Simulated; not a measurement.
# S4GaInCd, a composed functional: a self-consistent calculation at fixed positions

Program: an electronic-structure code (development build), plane waves with its own PAW datasets. The cell is strained, with displaced atoms. It was generated, and needn't be a real material.

## Input

Lengths are in Å, energies in eV and positions fractional. Keys for the starting density, mixing and convergence are left out.

```yaml
crystal:
  lattice:
    - [3.901512, 0.012536, -0.012767]
    - [-1.9399, 3.370346, -0.004626]
    - [-0.041495, -0.041319, 12.666532]
  atoms:
    - { symbol: S, position: [0.989765, 0.942814, 0.347536] }
    - { symbol: S, position: [0.331225, 0.602532, 0.096016] }
    - { symbol: Ga, position: [0.304162, 0.636884, 0.28604] }
    - { symbol: In, position: [0.393405, 0.690312, 0.823085] }
    - { symbol: Cd, position: [0.96794, 0.936996, 0.531961] }
    - { symbol: S, position: [0.675177, 0.334082, 0.91118] }
    - { symbol: S, position: [0.356396, 0.731325, 0.593754] }
kpoints:
  mp_grid: { grid: [5, 5, 2], shift: [0.5, 0.5, 0.5] }
magnetization:
  spin_polarized: false
scf:
  occupations: { method: fermi_dirac }
  lower_state_search: "off"
hamiltonian:
  pseudopotentials: { kind: paw }
  xc: { exchange: r2scan, correlation: pbe }
basis:
  ecutwfc: 500
```

## Result

- Free energy: -21293.7068 eV per cell, -3041.9581 eV per atom (its zero depends on the PAW datasets)
- Energy extrapolated to zero smearing: -21293.6628 eV per cell
- Valence electrons: 70
- k-points at the start of the run: 25
- Spin: not polarised

Electrons near each atom are the smooth valence density's integral over a sphere (radii in Å: S 1.32, Ga 1.40, In 1.40, Cd 1.40). The spheres may overlap, only waves up to 11 Å⁻¹ are summed, and the values aren't ionic charges.

| Atom | Electrons |
|---|---|
| S 1 | 5.55 |
| S 2 | 5.06 |
| Ga 3 | 12.00 |
| In 4 | 11.38 |
| Cd 5 | 19.21 |
| S 6 | 5.30 |
| S 7 | 5.66 |

Long-wave Fourier components of the smooth valence density, as its integral over the cell times exp(-iG·r), in electrons:

| h k l | d, Å | Re | Im |
|---|---|---|---|
| 0 0 1 | 12.666 | -14.7 | 0.98 |
| 0 0 2 | 6.333 | 3.62 | 6.40 |
| 0 0 3 | 4.222 | -12.9 | 18.1 |
| 1 0 0 | 3.388 | 2.72 | -13.5 |
| 0 1 0 | 3.377 | 2.63 | 23.9 |
| 1 -1 0 | 3.369 | 5.67 | 15.1 |
| 1 0 -1 | 3.280 | -12.0 | 2.38 |
| 0 1 -1 | 3.268 | -18.1 | -11.5 |
| 1 0 1 | 3.265 | -24.3 | -4.24 |
| 1 -1 -1 | 3.258 | -17.9 | 2.26 |
| 0 1 1 | 3.257 | -16.4 | -3.60 |
| 1 -1 1 | 3.254 | -12.4 | 4.13 |
| 0 0 4 | 3.167 | 4.88 | -28.5 |
| 1 0 -2 | 2.998 | 13.8 | 19.3 |

This state isn't known to be the ground state.
